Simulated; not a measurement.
# Ba3Cd2As4, r2SCAN with spin-orbit coupling: a self-consistent calculation at fixed positions

Program: an electronic-structure code (development build), plane waves with its own PAW datasets. The cell is strained, with displaced atoms. It was generated, and needn't be a real material.

## Input

Lengths are in Å, energies in eV and positions fractional. Keys for the starting density, mixing and convergence are left out.

```yaml
crystal:
  lattice:
    - [0.099567, 4.590319, 0.000551]
    - [8.488921, -2.110519, -0.404638]
    - [3.090822, 0.059113, -7.174141]
  atoms:
    - { symbol: Ba, position: [0.145703, 0.291158, 0.424525] }
    - { symbol: Ba, position: [0.85567, 0.717625, 0.572456] }
    - { symbol: Ba, position: [0.006636, 0.990698, 0.008574] }
    - { symbol: Cd, position: [0.332225, 0.662048, 0.970395] }
    - { symbol: Cd, position: [0.676977, 0.34315, 0.025409] }
    - { symbol: As, position: [0.20642, 0.420357, 0.802546] }
    - { symbol: As, position: [0.811459, 0.58111, 0.186945] }
    - { symbol: As, position: [0.502725, 0.985817, 0.681794] }
    - { symbol: As, position: [0.484328, 0.017931, 0.320679] }
kpoints:
  mp_grid: { grid: [4, 3, 3], shift: [0.5, 0.5, 0.0] }
magnetization:
  noncollinear: true
  spin_orbit: true
scf:
  occupations: { method: fermi_dirac }
hamiltonian:
  pseudopotentials: { kind: paw_fr }
  xc: r2scan
basis:
  ecutwfc: 500
```

## Result

- Free energy: -53828.6867 eV per cell, -5980.9652 eV per atom (its zero depends on the PAW datasets)
- Energy extrapolated to zero smearing: -53828.6701 eV per cell
- Valence electrons: 130
- k-points at the start of the run: 18
- Spin: spinor wavefunctions, with every site's spin moment under 0.01 μB

Electrons near each atom are the smooth valence density's integral over a sphere (radii in Å: Ba 1.40, Cd 1.40, As 1.40). The spheres may overlap, only waves up to 11 Å⁻¹ are summed, and the values aren't ionic charges.

| Atom | Electrons |
|---|---|
| Ba 1 | 7.35 |
| Ba 2 | 7.36 |
| Ba 3 | 7.36 |
| Cd 4 | 18.76 |
| Cd 5 | 18.74 |
| As 6 | 14.08 |
| As 7 | 14.12 |
| As 8 | 14.02 |
| As 9 | 14.02 |

Long-wave Fourier components of the smooth valence density, as its integral over the cell times exp(-iG·r), in electrons:

| h k l | d, Å | Re | Im |
|---|---|---|---|
| 0 1 0 | 7.677 | -12.3 | 0.68 |
| 0 0 1 | 7.020 | 28.1 | 0.35 |
| 0 1 1 | 6.903 | -30.8 | 0.56 |
| 1 0 0 | 4.444 | -19.0 | -1.29 |
| 1 -1 0 | 4.347 | -23.0 | -1.70 |
| 0 1 -1 | 4.322 | -26.6 | 1.47 |
| 0 2 1 | 4.240 | -21.0 | 0.10 |
| 1 0 1 | 3.985 | 18.7 | -0.65 |
| 1 -1 -1 | 3.926 | 21.7 | -1.27 |
| 0 1 2 | 3.905 | -3.59 | 1.23 |
| 0 2 0 | 3.839 | 18.2 | 0.83 |
| 1 1 1 | 3.572 | 29.1 | -0.42 |
| 1 0 -1 | 3.561 | -22.1 | 2.93 |
| 0 0 2 | 3.510 | 6.11 | -0.52 |

This state isn't known to be the ground state.
